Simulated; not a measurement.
# P4K4Pd2, LDA with spin-orbit coupling: a self-consistent calculation at fixed positions

Program: an electronic-structure code (development build), plane waves with its own PAW datasets. The cell matches entry 7221367 of the Crystallography Open Database, at 0.993 times its volume per atom.

## Input

Lengths are in Å, energies in eV and positions fractional. Keys for the starting density, mixing and convergence are left out.

```yaml
crystal:
  lattice:
    - [6.339717, 0.0, 0.0]
    - [3.169859, -6.932289, 0.0]
    - [0.0, 0.0, -5.885811]
  atoms:
    - { symbol: P, position: [0.2822, 0.7764, 0.75] }
    - { symbol: P, position: [0.7178, 0.2236, 0.25] }
    - { symbol: P, position: [0.0586, 0.2236, 0.25] }
    - { symbol: P, position: [0.9414, 0.7764, 0.75] }
    - { symbol: K, position: [0.4194, 0.1612, 0.75] }
    - { symbol: K, position: [0.5806, 0.8388, 0.25] }
    - { symbol: Pd, position: [0.0, 0.0, 0.0] }
    - { symbol: Pd, position: [0.0, 0.0, 0.5] }
    - { symbol: K, position: [0.7118, 0.5764, 0.75] }
    - { symbol: K, position: [0.2882, 0.4236, 0.25] }
kpoints:
  mp_grid: { grid: [3, 3, 3], shift: [0.0, 0.0, 0.5] }
magnetization:
  noncollinear: true
  spin_orbit: true
scf:
  occupations: { method: fermi_dirac, width: 0.1279 }
hamiltonian:
  pseudopotentials: { kind: paw_fr }
  xc: lda
basis:
  ecutwfc: 420
```

## Result

- Free energy: -22584.0945 eV per cell, -2258.4094 eV per atom (its zero depends on the PAW datasets)
- Energy extrapolated to zero smearing: -22584.0765 eV per cell
- Valence electrons: 92
- k-points at the start of the run: 8
- Spin: spinor wavefunctions, with every site's spin moment under 0.01 μB

Electrons near each atom are the smooth valence density's integral over a sphere (radii in Å: P 1.39, K 1.40, Pd 1.40). The spheres may overlap, only waves up to 11 Å⁻¹ are summed, and the values aren't ionic charges.

| Atom | Electrons |
|---|---|
| P 1 | 4.80 |
| P 2 | 4.80 |
| P 3 | 4.80 |
| P 4 | 4.80 |
| K 5 | 7.83 |
| K 6 | 7.83 |
| Pd 7 | 17.53 |
| Pd 8 | 17.53 |
| K 9 | 8.07 |
| K 10 | 8.07 |

Long-wave Fourier components of the smooth valence density, as its integral over the cell times exp(-iG·r), in electrons:

| h k l | d, Å | Re | Im |
|---|---|---|---|
| 0 1 0 | 6.932 | 30.3 | 0.00 |
| 1 0 0 | 5.766 | 21.1 | 0.00 |
| 1 1 0 | 5.766 | 21.1 | 0.00 |
| 0 1 1 | 4.487 | -7.65 | 0.00 |
| 0 1 -1 | 4.487 | 7.65 | 0.00 |
| 1 0 1 | 4.119 | -2.64 | 0.00 |
| 1 0 -1 | 4.119 | 2.64 | 0.00 |
| 1 1 1 | 4.119 | 2.64 | 0.00 |
| 1 1 -1 | 4.119 | -2.64 | 0.00 |
| 1 -1 0 | 3.735 | 31.4 | 0.00 |
| 1 2 0 | 3.735 | 31.4 | 0.00 |
| 0 2 0 | 3.466 | 18.4 | 0.00 |
| 2 1 0 | 3.170 | 40.3 | 0.00 |
| 1 -1 1 | 3.153 | 21.4 | 0.00 |

This state isn't known to be the ground state.
